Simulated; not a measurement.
# Pt3Sm3In3, r2SCAN: a self-consistent calculation at fixed positions

Program: an electronic-structure code (development build), plane waves with its own PAW datasets. The cell is a known structure type with other elements put in, at an estimated volume. It was generated, and needn't be a real material.

## Input

Lengths are in Å, energies in eV and positions fractional. Keys for the starting density, mixing and convergence are left out.

```yaml
crystal:
  lattice:
    - [7.696157, 0.0, 0.0]
    - [-3.848078, 6.665071, 0.0]
    - [0.0, 0.0, 3.853671]
  atoms:
    - { symbol: Pt, position: [0.3333, 0.6667, 0.0] }
    - { symbol: Pt, position: [0.6667, 0.3333, 0.0] }
    - { symbol: Sm, position: [0.585, 0.0, 0.5] }
    - { symbol: Sm, position: [0.415, 0.415, 0.5] }
    - { symbol: Sm, position: [0.0, 0.585, 0.5] }
    - { symbol: Pt, position: [0.0, 0.0, 0.5] }
    - { symbol: In, position: [0.245, 0.0, 0.0] }
    - { symbol: In, position: [0.755, 0.755, 0.0] }
    - { symbol: In, position: [0.0, 0.245, 0.0] }
kpoints:
  mp_grid: { grid: [3, 3, 5], shift: [0.0, 0.0, 0.5] }
magnetization:
  spin_polarized: false
scf:
  occupations: { method: fermi_dirac }
  lower_state_search: standard
hamiltonian:
  pseudopotentials: { kind: paw }
  xc: r2scan
basis:
  ecutwfc: 500
```

## Result

- Free energy: -79214.5796 eV per cell, -8801.6200 eV per atom (its zero depends on the PAW datasets)
- Energy extrapolated to zero smearing: -79214.3129 eV per cell
- Valence electrons: 141
- k-points at the start of the run: 23 (the crystal's symmetry wasn't imposed)
- Spin: not polarised

Electrons near each atom are the smooth valence density's integral over a sphere (radii in Å: Pt 1.40, Sm 1.40, In 1.40). The spheres may overlap, only waves up to 11 Å⁻¹ are summed, and the values aren't ionic charges.

| Atom | Electrons |
|---|---|
| Pt 1 | 17.07 |
| Pt 2 | 17.07 |
| Sm 3 | 13.73 |
| Sm 4 | 13.73 |
| Sm 5 | 13.73 |
| Pt 6 | 17.21 |
| In 7 | 11.63 |
| In 8 | 11.63 |
| In 9 | 11.63 |

Long-wave Fourier components of the smooth valence density, as its integral over the cell times exp(-iG·r), in electrons:

| h k l | d, Å | Re | Im |
|---|---|---|---|
| 0 1 0 | 6.665 | 2.21 | 0.00 |
| 1 0 0 | 6.665 | 2.21 | 0.00 |
| 1 -1 0 | 6.665 | 2.19 | 0.00 |
| 0 0 1 | 3.854 | 8.77 | 0.00 |
| 1 1 0 | 3.848 | 17.9 | 2.47 |
| 1 -2 0 | 3.848 | 17.9 | 2.47 |
| 2 -1 0 | 3.848 | 17.9 | -2.47 |
| 0 1 1 | 3.336 | -8.36 | 0.00 |
| 0 1 -1 | 3.336 | -8.36 | 0.00 |
| 1 0 1 | 3.336 | -8.36 | 0.00 |
| 1 0 -1 | 3.336 | -8.36 | 0.00 |
| 1 -1 1 | 3.336 | -8.37 | 0.00 |
| 1 -1 -1 | 3.336 | -8.37 | 0.00 |
| 0 2 0 | 3.333 | 10.5 | 0.00 |

This state isn't known to be the ground state.
